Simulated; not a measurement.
# AuF4, revPBE0: a self-consistent calculation at fixed positions

Program: an electronic-structure code (development build), plane waves with its own PAW datasets. The system is an isolated atom, molecule or cluster in a periodic box.

## Input

Lengths are in Å, energies in eV and positions fractional. Keys for the starting density, mixing and convergence are left out.

```yaml
crystal:
  lattice:
    - [13.623804, 0.0, 0.0]
    - [0.0, 13.623804, 0.0]
    - [0.0, 0.0, 13.623804]
  atoms:
    - { symbol: Au, position: [0.5, 0.5, 0.5] }
    - { symbol: F, position: [0.638753986, 0.5, 0.5] }
    - { symbol: F, position: [0.5, 0.638753986, 0.5] }
    - { symbol: F, position: [0.361246014, 0.5, 0.5] }
    - { symbol: F, position: [0.5, 0.361246014, 0.5] }
kpoints:
  mp_grid: { grid: [1, 1, 1], shift: [0, 0, 0] }
magnetization:
  spin_polarized: false
scf:
  occupations: { method: fermi_dirac }
hamiltonian:
  pseudopotentials: { kind: paw }
  xc: revpbe0
total_charge: 1
basis:
  ecutwfc: 420
```

## Result

- Free energy: -16374.5785 eV per cell, -3274.9157 eV per atom (its zero depends on the PAW datasets)
- Valence electrons: 46
- k-points at the start of the run: 1
- Spin: not polarised

Electrons near each atom are the smooth valence density's integral over a sphere (radii in Å: Au 1.40, F 0.96). The spheres may overlap, only waves up to 11 Å⁻¹ are summed, and the values aren't ionic charges.

| Atom | Electrons |
|---|---|
| Au 1 | 18.19 |
| F 2 | 6.56 |
| F 3 | 6.56 |
| F 4 | 6.56 |
| F 5 | 6.56 |

Long-wave Fourier components of the smooth valence density, as its integral over the cell times exp(-iG·r), in electrons:

| h k l | d, Å | Re | Im |
|---|---|---|---|
| 0 0 1 | 13.624 | -45.2 | 0.00 |
| 0 1 0 | 13.624 | -40.3 | 0.00 |
| 1 0 0 | 13.624 | -40.3 | 0.00 |
| 0 1 1 | 9.633 | 39.5 | 0.00 |
| 0 1 -1 | 9.633 | 39.5 | 0.00 |
| 1 0 1 | 9.633 | 39.5 | 0.00 |
| 1 0 -1 | 9.633 | 39.5 | 0.00 |
| 1 1 0 | 9.633 | 34.7 | 0.00 |
| 1 -1 0 | 9.633 | 34.7 | 0.00 |
| 1 1 1 | 7.866 | -34.1 | 0.00 |
| 1 1 -1 | 7.866 | -34.1 | 0.00 |
| 1 -1 1 | 7.866 | -34.1 | 0.00 |
| 1 -1 -1 | 7.866 | -34.1 | 0.00 |
| 0 0 2 | 6.812 | 42.8 | 0.00 |

This state isn't known to be the ground state.
